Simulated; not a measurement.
# Si2Be4O6F2, PBE: a self-consistent calculation at fixed positions

Program: an electronic-structure code (development build), plane waves with its own PAW datasets. The cell is a known structure type with other elements put in, then strained and with its atoms displaced. It was generated, and needn't be a real material.

## Input

Lengths are in Å, energies in eV and positions fractional. Keys for the starting density, mixing and convergence are left out.

```yaml
crystal:
  lattice:
    - [4.824546, 0.07263, -0.099812]
    - [-2.349373, 4.211839, -0.052453]
    - [-2.578202, 1.158422, 8.697245]
  atoms:
    - { symbol: Si, position: [0.736214, 0.249417, 0.250163] }
    - { symbol: Si, position: [0.257848, 0.766423, 0.743187] }
    - { symbol: Be, position: [0.442092, 0.584806, 0.310393] }
    - { symbol: Be, position: [0.067189, 0.89807, 0.202011] }
    - { symbol: Be, position: [0.561688, 0.44053, 0.68625] }
    - { symbol: Be, position: [0.952078, 0.079091, 0.818679] }
    - { symbol: O, position: [0.074668, 0.250959, 0.251815] }
    - { symbol: O, position: [0.762819, 0.567767, 0.263042] }
    - { symbol: O, position: [0.457386, 0.930887, 0.247793] }
    - { symbol: O, position: [0.951499, 0.74424, 0.759054] }
    - { symbol: O, position: [0.249411, 0.433387, 0.753645] }
    - { symbol: O, position: [0.539741, 0.060206, 0.760101] }
    - { symbol: F, position: [0.500288, 0.480778, 0.49644] }
    - { symbol: F, position: [0.995884, 0.000465, 0.997603] }
kpoints:
  mp_grid: { grid: [4, 4, 2], shift: [0.0, 0.0, 0.0] }
magnetization:
  spin_polarized: false
scf:
  occupations: { method: fermi_dirac }
  lower_state_search: "off"
hamiltonian:
  pseudopotentials: { kind: paw }
  xc: pbe
basis:
  ecutwfc: 420
```

## Result

- Free energy: -6672.3639 eV per cell, -476.5974 eV per atom (its zero depends on the PAW datasets)
- Energy extrapolated to zero smearing: -6672.3083 eV per cell
- Valence electrons: 66
- k-points at the start of the run: 20
- Spin: not polarised

Electrons near each atom are the smooth valence density's integral over a sphere (radii in Å: Si 1.40, Be 1.31, O 0.95, F 0.96). The spheres may overlap, only waves up to 11 Å⁻¹ are summed, and the values aren't ionic charges.

| Atom | Electrons |
|---|---|
| Si 1 | 7.42 |
| Si 2 | 8.24 |
| Be 3 | 3.69 |
| Be 4 | 2.90 |
| Be 5 | 3.09 |
| Be 6 | 3.32 |
| O 7 | 5.84 |
| O 8 | 5.97 |
| O 9 | 6.02 |
| O 10 | 5.97 |
| O 11 | 5.91 |
| O 12 | 6.01 |
| F 13 | 6.77 |
| F 14 | 6.77 |

Long-wave Fourier components of the smooth valence density, as its integral over the cell times exp(-iG·r), in electrons:

| h k l | d, Å | Re | Im |
|---|---|---|---|
| 0 0 1 | 8.668 | 0.13 | -0.13 |
| 0 0 2 | 4.334 | -25.2 | 2.73 |
| 0 1 0 | 4.220 | -0.02 | -0.29 |
| 1 0 0 | 4.148 | -0.21 | -0.85 |
| 1 0 -1 | 4.107 | 6.96 | -0.26 |
| 1 -1 -1 | 4.097 | -1.80 | 1.57 |
| 0 1 1 | 3.977 | 9.70 | 0.86 |
| 1 -1 0 | 3.933 | 8.05 | -1.22 |
| 0 1 -1 | 3.635 | 17.0 | 0.17 |
| 1 -1 -2 | 3.511 | 16.0 | -0.96 |
| 1 0 1 | 3.459 | 17.7 | 0.18 |
| 1 0 -2 | 3.390 | 1.15 | 0.90 |
| 1 -1 1 | 3.221 | 1.06 | 0.47 |
| 0 1 2 | 3.212 | -0.12 | -1.52 |

This state isn't known to be the ground state.
